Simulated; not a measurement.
# Co2CrGa, PBE: a self-consistent calculation at fixed positions

Program: an electronic-structure code (development build), plane waves with its own PAW datasets. The cell is a known structure type with other elements put in, then strained and with its atoms displaced. It was generated, and needn't be a real material.

## Input

Lengths are in Å, energies in eV and positions fractional. Keys for the starting density, mixing and convergence are left out.

```yaml
crystal:
  lattice:
    - [0.001414, 2.957709, 2.973478]
    - [2.958675, 0.013056, 2.961837]
    - [2.969033, 2.956426, 0.002698]
  atoms:
    - { symbol: Co, position: [0.211415, 0.260282, 0.229796] }
    - { symbol: Co, position: [0.68881, 0.776071, 0.771914] }
    - { symbol: Cr, position: [0.048916, 0.973754, 0.020331] }
    - { symbol: Ga, position: [0.445912, 0.494777, 0.488312] }
kpoints:
  mp_grid: { grid: [5, 5, 5], shift: [0.0, 0.0, 0.5] }
magnetization:
  spin_polarized: false
scf:
  occupations: { method: fermi_dirac }
  lower_state_search: "off"
hamiltonian:
  pseudopotentials: { kind: paw }
  xc: pbe
basis:
  ecutwfc: 420
```

## Result

- Free energy: -17412.3844 eV per cell, -4353.0961 eV per atom (its zero depends on the PAW datasets)
- Energy extrapolated to zero smearing: -17412.2549 eV per cell
- Valence electrons: 61
- k-points at the start of the run: 63
- Spin: not polarised

Electrons near each atom are the smooth valence density's integral over a sphere (radii in Å: Co 1.39, Cr 1.40, Ga 1.40). The spheres may overlap, only waves up to 11 Å⁻¹ are summed, and the values aren't ionic charges.

| Atom | Electrons |
|---|---|
| Co 1 | 16.93 |
| Co 2 | 16.92 |
| Cr 3 | 13.61 |
| Ga 4 | 12.50 |

Long-wave Fourier components of the smooth valence density, as the integral over the cell of the density times exp(-iG·r), in electrons:

| h k l | d, Å | Re | Im |
|---|---|---|---|
| 1 1 1 | 3.425 | -1.92 | -7.51 |
| 1 0 0 | 3.422 | -1.32 | -6.94 |
| 0 0 1 | 3.420 | 3.93 | -2.04 |
| 0 1 0 | 3.404 | 1.62 | 1.20 |
| 1 1 0 | 2.966 | -6.98 | -3.03 |
| 0 1 1 | 2.963 | -6.22 | 4.28 |
| 1 0 1 | 2.950 | -7.19 | -7.94 |
| 1 0 -1 | 2.099 | 32.2 | 6.76 |
| 2 1 1 | 2.097 | 28.1 | 11.0 |
| 1 1 2 | 2.095 | 31.4 | 4.50 |
| 1 2 1 | 2.093 | 32.7 | 4.14 |
| 0 1 -1 | 2.087 | 33.2 | -0.46 |
| 1 -1 0 | 2.087 | 30.7 | 7.20 |
| 2 1 0 | 1.791 | 1.80 | -5.89 |

This state isn't known to be the ground state. Spin polarisation was switched off, and a magnetic state may lie much lower.
